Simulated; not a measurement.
# Au2Al4, PBE: a self-consistent calculation at fixed positions

Program: an electronic-structure code (development build), plane waves with its own PAW datasets. The cell is disordered. It was generated, and needn't be a real material.

## Input

Lengths are in Å, energies in eV and positions fractional. Keys for the starting density, mixing and convergence are left out.

```yaml
crystal:
  lattice:
    - [4.282607, 0.110823, -0.793755]
    - [0.352011, 5.482944, 0.397733]
    - [-0.624351, 0.505313, 5.118083]
  atoms:
    - { symbol: Au, position: [0.760325, 0.050565, 0.459727] }
    - { symbol: Au, position: [0.796011, 0.898734, 0.992273] }
    - { symbol: Al, position: [0.291019, 0.264022, 0.721984] }
    - { symbol: Al, position: [0.329808, 0.744306, 0.583037] }
    - { symbol: Al, position: [0.760136, 0.542299, 0.394539] }
    - { symbol: Al, position: [0.854137, 0.414524, 0.942258] }
kpoints:
  mp_grid: { grid: [4, 4, 4], shift: [0.0, 0.5, 0.5] }
magnetization:
  spin_polarized: false
scf:
  occupations: { method: fermi_dirac }
  lower_state_search: "off"
hamiltonian:
  pseudopotentials: { kind: paw }
  xc: pbe
basis:
  ecutwfc: 420
```

## Result

- Free energy: -28448.6050 eV per cell, -4741.4342 eV per atom (its zero depends on the PAW datasets)
- Energy extrapolated to zero smearing: -28448.5707 eV per cell
- Valence electrons: 50
- k-points at the start of the run: 32
- Spin: not polarised

Electrons near each atom are the smooth valence density's integral over a sphere (radii in Å: Au 1.40, Al 1.40). The spheres may overlap, only waves up to 11 Å⁻¹ are summed, and the values aren't ionic charges.

| Atom | Electrons |
|---|---|
| Au 1 | 17.93 |
| Au 2 | 17.92 |
| Al 3 | 2.10 |
| Al 4 | 2.07 |
| Al 5 | 2.21 |
| Al 6 | 2.09 |

Long-wave Fourier components of the smooth valence density, as its integral over the cell times exp(-iG·r), in electrons:

| h k l | d, Å | Re | Im |
|---|---|---|---|
| 0 1 0 | 5.391 | 24.8 | 4.11 |
| 0 0 1 | 4.857 | -0.95 | -1.19 |
| 1 0 0 | 4.127 | 5.00 | 28.4 |
| 0 1 1 | 4.012 | -2.15 | 8.51 |
| 1 0 -1 | 3.783 | -0.49 | 1.07 |
| 1 1 0 | 3.504 | 0.00 | 22.9 |
| 0 1 -1 | 3.306 | -0.63 | 12.9 |
| 1 -1 -1 | 3.142 | 10.2 | -5.45 |
| 1 -1 0 | 3.089 | 6.27 | 18.3 |
| 1 1 -1 | 3.053 | -10.6 | 2.01 |
| 1 0 1 | 2.749 | 5.19 | 0.03 |
| 0 2 0 | 2.695 | 11.5 | 3.95 |
| 1 1 1 | 2.669 | -5.59 | -0.70 |
| 0 2 1 | 2.576 | -6.96 | 13.5 |

This state isn't known to be the ground state.
